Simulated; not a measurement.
# Bi2Te2Cl2, PBEsol: a self-consistent calculation at fixed positions

Program: an electronic-structure code (development build), plane waves with its own PAW datasets. The cell is a known structure type with other elements put in, at an estimated volume. It was generated, and needn't be a real material.

## Input

Lengths are in Å, energies in eV and positions fractional. Keys for the starting density, mixing and convergence are left out.

```yaml
crystal:
  lattice:
    - [4.459206, 0.0, 0.0]
    - [0.0, 4.459206, 0.0]
    - [0.0, 0.0, 7.860849]
  atoms:
    - { symbol: Bi, position: [0.0, 0.5, 0.208] }
    - { symbol: Bi, position: [0.5, 0.0, 0.792] }
    - { symbol: Te, position: [0.0, 0.5, 0.65] }
    - { symbol: Te, position: [0.5, 0.0, 0.35] }
    - { symbol: Cl, position: [0.0, 0.0, 0.0] }
    - { symbol: Cl, position: [0.5, 0.5, 0.0] }
kpoints:
  mp_grid: { grid: [4, 4, 3], shift: [0.0, 0.0, 0.5] }
magnetization:
  spin_polarized: false
scf:
  occupations: { method: fermi_dirac }
  lower_state_search: "off"
hamiltonian:
  pseudopotentials: { kind: paw }
  xc: pbesol
basis:
  ecutwfc: 420
```

## Result

- Free energy: -40410.2183 eV per cell, -6735.0364 eV per atom (its zero depends on the PAW datasets)
- Energy extrapolated to zero smearing: -40410.2089 eV per cell
- Valence electrons: 76
- k-points at the start of the run: 12
- Spin: not polarised

Electrons near each atom are the smooth valence density's integral over a sphere (radii in Å: Bi 1.40, Te 1.40, Cl 1.28). The spheres may overlap, only waves up to 11 Å⁻¹ are summed, and the values aren't ionic charges.

| Atom | Electrons |
|---|---|
| Bi 1 | 12.61 |
| Bi 2 | 12.61 |
| Te 3 | 14.03 |
| Te 4 | 14.03 |
| Cl 5 | 6.29 |
| Cl 6 | 6.29 |

Long-wave Fourier components of the smooth valence density, as the integral over the cell of the density times exp(-iG·r), in electrons:

| h k l | d, Å | Re | Im |
|---|---|---|---|
| 0 0 1 | 7.861 | 2.31 | 0.00 |
| 0 0 2 | 3.930 | -14.9 | 0.00 |
| 0 1 1 | 3.879 | 0.00 | 0.49 |
| 0 1 -1 | 3.879 | 0.00 | -0.49 |
| 1 0 1 | 3.879 | 0.00 | -0.49 |
| 1 0 -1 | 3.879 | 0.00 | 0.49 |
| 1 1 0 | 3.153 | -28.5 | 0.00 |
| 1 -1 0 | 3.153 | -28.5 | 0.00 |
| 0 1 2 | 2.949 | 0.00 | 25.3 |
| 0 1 -2 | 2.949 | 0.00 | -25.3 |
| 1 0 2 | 2.949 | 0.00 | -25.3 |
| 1 0 -2 | 2.949 | 0.00 | 25.3 |
| 1 1 1 | 2.926 | 13.5 | 0.00 |
| 1 1 -1 | 2.926 | 13.5 | 0.00 |

This state isn't known to be the ground state.
